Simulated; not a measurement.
# Cs2Br2Fe2Se6, a composed functional: a self-consistent calculation at fixed positions

Program: an electronic-structure code (development build), plane waves with its own PAW datasets. The cell is a known structure type with other elements put in, then strained and with its atoms displaced. It was generated, and needn't be a real material.

## Input

Lengths are in Å, energies in eV and positions fractional. Keys for the starting density, mixing and convergence are left out.

```yaml
crystal:
  lattice:
    - [4.194496, -0.000632, -0.000549]
    - [2.098416, -7.759185, -0.00207]
    - [0.001424, -0.002521, -10.88717]
  atoms:
    - { symbol: Cs, position: [0.75907, 0.502482, 0.750672] }
    - { symbol: Cs, position: [0.264176, 0.487542, 0.257247] }
    - { symbol: Br, position: [0.000428, 0.983462, 0.00226] }
    - { symbol: Br, position: [0.025491, 0.998327, 0.496099] }
    - { symbol: Fe, position: [0.436358, 0.076764, 0.75832] }
    - { symbol: Fe, position: [0.555311, 0.900391, 0.248416] }
    - { symbol: Se, position: [0.356388, 0.244814, 0.959952] }
    - { symbol: Se, position: [0.598921, 0.755387, 0.451564] }
    - { symbol: Se, position: [0.639421, 0.746633, 0.055307] }
    - { symbol: Se, position: [0.383342, 0.247845, 0.540219] }
    - { symbol: Se, position: [0.050298, 0.891802, 0.741363] }
    - { symbol: Se, position: [0.939188, 0.114976, 0.244158] }
kpoints:
  mp_grid: { grid: [5, 3, 2], shift: [0.0, 0.0, 0.5] }
magnetization:
  spin_polarized: false
scf:
  occupations: { method: fermi_dirac, width: 0.0371 }
  lower_state_search: "off"
hamiltonian:
  pseudopotentials: { kind: paw }
  xc: { exchange: { slater: 0.4, rpbe: 0.6 }, correlation: pbesol }
basis:
  ecutwfc: 420
```

## Result

- Free energy: -58153.4567 eV per cell, -4846.1214 eV per atom (its zero depends on the PAW datasets)
- Energy extrapolated to zero smearing: -58153.4059 eV per cell
- Valence electrons: 160
- k-points at the start of the run: 15
- Spin: not polarised

Electrons near each atom are the smooth valence density's integral over a sphere (radii in Å: Cs 1.40, Br 1.40, Fe 1.40, Se 1.40). The spheres may overlap, only waves up to 11 Å⁻¹ are summed, and the values aren't ionic charges.

| Atom | Electrons |
|---|---|
| Cs 1 | 6.68 |
| Cs 2 | 6.69 |
| Br 3 | 5.88 |
| Br 4 | 5.88 |
| Fe 5 | 15.23 |
| Fe 6 | 15.29 |
| Se 7 | 14.77 |
| Se 8 | 14.81 |
| Se 9 | 14.82 |
| Se 10 | 14.74 |
| Se 11 | 14.86 |
| Se 12 | 14.80 |

Long-wave Fourier components of the smooth valence density, as its integral over the cell times exp(-iG·r), in electrons:

| h k l | d, Å | Re | Im |
|---|---|---|---|
| 0 0 1 | 10.887 | 0.15 | -2.47 |
| 0 1 0 | 7.759 | 46.7 | 1.51 |
| 0 1 1 | 6.320 | 13.0 | 0.59 |
| 0 1 -1 | 6.317 | -12.3 | -2.12 |
| 0 0 2 | 5.444 | -11.2 | -1.61 |
| 0 1 2 | 4.457 | -20.7 | -3.24 |
| 0 1 -2 | 4.455 | -24.7 | -1.92 |
| 1 1 0 | 4.050 | -30.0 | -3.93 |
| 1 0 0 | 4.049 | -28.1 | -1.84 |
| 0 2 0 | 3.879 | -17.7 | 2.13 |
| 1 1 1 | 3.796 | -18.2 | 0.19 |
| 1 0 1 | 3.795 | 21.6 | 4.18 |
| 1 1 -1 | 3.795 | 10.0 | 0.60 |
| 1 0 -1 | 3.795 | -16.0 | -0.88 |

This state isn't known to be the ground state.
